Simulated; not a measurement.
# TbCu, PBE: a self-consistent calculation at fixed positions

Program: an electronic-structure code (development build), plane waves with its own PAW datasets. The cell is a known structure type with other elements put in, at an estimated volume. It was generated, and needn't be a real material.

## Input

Lengths are in Å, energies in eV and positions fractional. Keys for the starting density, mixing and convergence are left out.

```yaml
crystal:
  lattice:
    - [3.415638, 0.0, 0.0]
    - [0.0, 3.415638, 0.0]
    - [0.0, 0.0, 3.415638]
  atoms:
    - { symbol: Tb, position: [0.5, 0.5, 0.5] }
    - { symbol: Cu, position: [0.0, 0.0, 0.0] }
kpoints:
  mp_grid: { grid: [5, 5, 5], shift: [0.0, 0.0, 0.0] }
magnetization:
  spin_polarized: false
scf:
  occupations: { method: fermi_dirac, width: 0.081 }
  lower_state_search: "off"
hamiltonian:
  pseudopotentials: { kind: paw }
  xc: pbe
basis:
  ecutwfc: 420
```

## Result

- Free energy: -16564.1633 eV per cell, -8282.0816 eV per atom (its zero depends on the PAW datasets)
- Energy extrapolated to zero smearing: -16563.8600 eV per cell
- Valence electrons: 38
- k-points at the start of the run: 10
- Spin: not polarised

Electrons near each atom are the smooth valence density's integral over a sphere (radii in Å: Tb 1.40, Cu 1.40). The spheres may overlap, only waves up to 11 Å⁻¹ are summed, and the values aren't ionic charges.

| Atom | Electrons |
|---|---|
| Tb 1 | 16.88 |
| Cu 2 | 18.51 |

Long-wave Fourier components of the smooth valence density, as its integral over the cell times exp(-iG·r), in electrons:

| h k l | d, Å | Re | Im |
|---|---|---|---|
| 0 0 1 | 3.416 | 2.65 | 0.00 |
| 0 1 0 | 3.416 | 2.65 | 0.00 |
| 1 0 0 | 3.416 | 2.65 | 0.00 |
| 0 1 1 | 2.415 | 22.6 | 0.00 |
| 0 1 -1 | 2.415 | 22.6 | 0.00 |
| 1 0 1 | 2.415 | 22.6 | 0.00 |
| 1 0 -1 | 2.415 | 22.6 | 0.00 |
| 1 1 0 | 2.415 | 22.6 | 0.00 |
| 1 -1 0 | 2.415 | 22.6 | 0.00 |
| 1 1 1 | 1.972 | 3.52 | 0.00 |
| 1 1 -1 | 1.972 | 3.52 | 0.00 |
| 1 -1 1 | 1.972 | 3.52 | 0.00 |
| 1 -1 -1 | 1.972 | 3.52 | 0.00 |
| 0 0 2 | 1.708 | 15.9 | 0.00 |

This state isn't known to be the ground state.
